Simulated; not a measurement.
# F8H2K4, a composed functional: a self-consistent calculation at fixed positions

Program: an electronic-structure code (development build), plane waves with its own PAW datasets. The cell is a known structure type with other elements put in, at an estimated volume, with no exact symmetry. It was generated, and needn't be a real material.

## Input

Lengths are in Å, energies in eV and positions fractional. Keys for the starting density, mixing and convergence are left out.

```yaml
crystal:
  lattice:
    - [0.00895829, 6.00700909, -0.05759482]
    - [6.14905773, -2.99441379, -0.03374541]
    - [3.35581353, 0.06898122, -7.0112416]
  atoms:
    - { symbol: F, position: [0.29477, 0.64619, 0.619282] }
    - { symbol: F, position: [0.649932, 0.355726, 0.35937] }
    - { symbol: H, position: [0.171655, 0.339447, 0.770157] }
    - { symbol: H, position: [0.822193, 0.620521, 0.216346] }
    - { symbol: F, position: [0.114159, 0.16555, 0.639829] }
    - { symbol: F, position: [0.901814, 0.814741, 0.370253] }
    - { symbol: F, position: [0.407416, 0.30932, 0.901326] }
    - { symbol: F, position: [0.127665, 0.750757, 0.049468] }
    - { symbol: F, position: [0.654851, 0.691257, 0.114157] }
    - { symbol: F, position: [0.889006, 0.239595, 0.977919] }
    - { symbol: K, position: [0.805818, 0.680599, 0.726157] }
    - { symbol: K, position: [0.162121, 0.303147, 0.261316] }
    - { symbol: K, position: [0.544462, 0.020077, 0.783317] }
    - { symbol: K, position: [0.461426, 0.972897, 0.250238] }
kpoints:
  mp_grid: { grid: [4, 3, 3], shift: [0.0, 0.5, 0.0] }
magnetization:
  spin_polarized: false
scf:
  occupations: { method: fermi_dirac }
  lower_state_search: "off"
hamiltonian:
  pseudopotentials: { kind: paw }
  xc:
    exchange: { pbe: { weight: 1.0, kappa: 1.228, mu: 0.1723 } }
    correlation: pbesol
basis:
  ecutwfc: 420
```

## Result

- Free energy: -12608.0693 eV per cell, -900.5764 eV per atom (its zero depends on the PAW datasets)
- Energy extrapolated to zero smearing: -12607.7696 eV per cell
- Valence electrons: 94
- k-points at the start of the run: 19
- Spin: not polarised

Electrons near each atom are the smooth valence density's integral over a sphere (radii in Å: F 0.96, H 0.66, K 1.40). The spheres may overlap, only waves up to 11 Å⁻¹ are summed, and the values aren't ionic charges.

| Atom | Electrons |
|---|---|
| F 1 | 6.56 |
| F 2 | 6.57 |
| H 3 | 0.29 |
| H 4 | 0.39 |
| F 5 | 6.56 |
| F 6 | 6.55 |
| F 7 | 6.57 |
| F 8 | 6.55 |
| F 9 | 6.57 |
| F 10 | 6.54 |
| K 11 | 7.85 |
| K 12 | 7.81 |
| K 13 | 7.80 |
| K 14 | 7.81 |

Long-wave Fourier components of the smooth valence density, as its integral over the cell times exp(-iG·r), in electrons:

| h k l | d, Å | Re | Im |
|---|---|---|---|
| 0 0 1 | 6.976 | 5.76 | -2.20 |
| 0 1 1 | 5.731 | 1.98 | -1.75 |
| 0 1 0 | 5.523 | 1.45 | 0.35 |
| 1 -1 0 | 5.289 | 5.36 | -3.04 |
| 1 0 0 | 5.265 | -1.77 | 0.61 |
| 1 0 1 | 4.752 | 0.68 | 1.29 |
| 1 -1 -1 | 4.675 | -1.30 | 0.46 |
| 1 -1 1 | 3.868 | -8.94 | 0.55 |
| 1 0 -1 | 3.808 | -6.42 | 2.71 |
| 0 1 2 | 3.801 | 10.6 | 2.70 |
| 0 1 -1 | 3.622 | -2.18 | -2.72 |
| 0 0 2 | 3.488 | -11.8 | -0.70 |
| 1 1 1 | 3.385 | -4.61 | -0.36 |
| 1 -2 -1 | 3.369 | -8.47 | -2.97 |

This state isn't known to be the ground state.
